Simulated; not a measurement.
# Re4Ga4S4, PBE: a self-consistent calculation at fixed positions

Program: an electronic-structure code (development build), plane waves with its own PAW datasets. The cell is disordered. It was generated, and needn't be a real material.

## Input

Lengths are in Å, energies in eV and positions fractional. Keys for the starting density, mixing and convergence are left out.

```yaml
crystal:
  lattice:
    - [5.783545, 0.185986, 0.483126]
    - [-0.434755, 5.604066, 0.829832]
    - [-0.538974, 0.20534, 6.162708]
  atoms:
    - { symbol: Re, position: [0.457931, 0.176619, 0.083892] }
    - { symbol: Re, position: [0.899386, 0.771406, 0.105769] }
    - { symbol: Re, position: [0.136645, 0.494422, 0.839101] }
    - { symbol: Re, position: [0.398776, 0.937164, 0.714908] }
    - { symbol: Ga, position: [0.964723, 0.089542, 0.732556] }
    - { symbol: Ga, position: [0.379673, 0.699319, 0.132172] }
    - { symbol: Ga, position: [0.33547, 0.359889, 0.450235] }
    - { symbol: Ga, position: [0.688322, 0.422862, 0.730516] }
    - { symbol: S, position: [0.04624, 0.173137, 0.248761] }
    - { symbol: S, position: [0.700203, 0.159167, 0.433845] }
    - { symbol: S, position: [0.024473, 0.804599, 0.49897] }
    - { symbol: S, position: [0.625408, 0.752954, 0.434457] }
kpoints:
  mp_grid: { grid: [3, 3, 3], shift: [0.5, 0.5, 0.0] }
magnetization:
  spin_polarized: false
scf:
  occupations: { method: fermi_dirac }
  lower_state_search: "off"
hamiltonian:
  pseudopotentials: { kind: paw }
  xc: pbe
basis:
  ecutwfc: 420
```

## Result

- Free energy: -62202.4370 eV per cell, -5183.5364 eV per atom (its zero depends on the PAW datasets)
- Energy extrapolated to zero smearing: -62202.2729 eV per cell
- Valence electrons: 136
- k-points at the start of the run: 14
- Spin: not polarised

Electrons near each atom are the smooth valence density's integral over a sphere (radii in Å: Re 1.40, Ga 1.40, S 1.32). The spheres may overlap, only waves up to 11 Å⁻¹ are summed, and the values aren't ionic charges.

| Atom | Electrons |
|---|---|
| Re 1 | 13.44 |
| Re 2 | 13.33 |
| Re 3 | 13.42 |
| Re 4 | 13.47 |
| Ga 5 | 12.31 |
| Ga 6 | 12.24 |
| Ga 7 | 12.28 |
| Ga 8 | 12.13 |
| S 9 | 5.45 |
| S 10 | 5.70 |
| S 11 | 5.55 |
| S 12 | 5.60 |

Long-wave Fourier components of the smooth valence density, as its integral over the cell times exp(-iG·r), in electrons:

| h k l | d, Å | Re | Im |
|---|---|---|---|
| 0 0 1 | 6.083 | 5.54 | 11.2 |
| 1 0 0 | 5.804 | -6.85 | -11.7 |
| 0 1 0 | 5.581 | 1.22 | -2.88 |
| 0 1 1 | 4.553 | 8.53 | 9.08 |
| 1 0 1 | 4.206 | -0.32 | 5.44 |
| 1 0 -1 | 4.192 | 5.54 | -12.2 |
| 1 -1 0 | 4.090 | 2.87 | -1.70 |
| 1 1 0 | 3.959 | 1.08 | 10.2 |
| 0 1 -1 | 3.779 | -11.2 | 11.2 |
| 1 -1 -1 | 3.625 | -10.4 | 9.59 |
| 1 1 1 | 3.541 | 11.0 | 10.8 |
| 1 -1 1 | 3.202 | -9.10 | -14.9 |
| 1 1 -1 | 3.133 | -20.1 | -2.74 |
| 0 0 2 | 3.042 | -12.5 | -15.3 |

This state isn't known to be the ground state.
